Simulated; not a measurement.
# NdAs, a composed functional: a self-consistent calculation at fixed positions

Program: an electronic-structure code (development build), plane waves with its own PAW datasets. The cell is disordered. It was generated, and needn't be a real material.

## Input

Lengths are in Å, energies in eV and positions fractional. Keys for the starting density, mixing and convergence are left out.

```yaml
crystal:
  lattice:
    - [3.522201, -0.288379, 0.552548]
    - [0.356112, 4.361944, 0.780438]
    - [0.750407, -0.366076, 3.859815]
  atoms:
    - { symbol: Nd, position: [0.119262, 0.977283, 0.317873] }
    - { symbol: As, position: [0.498571, 0.452776, 0.636355] }
kpoints:
  mp_grid: { grid: [5, 4, 5], shift: [0.5, 0.5, 0.5] }
magnetization:
  spin_polarized: false
scf:
  occupations: { method: fermi_dirac }
  lower_state_search: standard
hamiltonian:
  pseudopotentials: { kind: paw }
  xc: { exchange: r2scan, correlation: pbe }
basis:
  ecutwfc: 500
```

## Result

- Free energy: -12207.5587 eV per cell, -6103.7794 eV per atom (its zero depends on the PAW datasets)
- Energy extrapolated to zero smearing: -12207.3786 eV per cell
- Valence electrons: 29
- k-points at the start of the run: 50
- Spin: not polarised

Electrons near each atom are the smooth valence density's integral over a sphere (radii in Å: Nd 1.40, As 1.40). The spheres may overlap, only waves up to 11 Å⁻¹ are summed, and the values aren't ionic charges.

| Atom | Electrons |
|---|---|
| Nd 1 | 11.48 |
| As 2 | 14.05 |

Long-wave Fourier components of the smooth valence density, as its integral over the cell times exp(-iG·r), in electrons:

| h k l | d, Å | Re | Im |
|---|---|---|---|
| 0 1 0 | 4.425 | -2.65 | -2.33 |
| 0 0 1 | 3.690 | -11.0 | 1.19 |
| 1 0 0 | 3.357 | -5.46 | -5.20 |
| 1 0 1 | 3.064 | 0.59 | -10.3 |
| 0 1 1 | 2.972 | 6.61 | -11.5 |
| 0 1 -1 | 2.713 | 0.59 | 13.3 |
| 1 -1 0 | 2.683 | 12.4 | -7.08 |
| 1 1 0 | 2.666 | 13.3 | -0.47 |
| 1 1 1 | 2.606 | -12.4 | 1.89 |
| 1 -1 1 | 2.440 | -8.28 | 6.46 |
| 0 2 0 | 2.212 | 10.3 | 5.44 |
| 1 0 -1 | 2.142 | 6.11 | 9.34 |
| 0 2 1 | 1.980 | -7.11 | -1.37 |
| 1 -1 -1 | 1.974 | -4.44 | -0.97 |

This state isn't known to be the ground state.
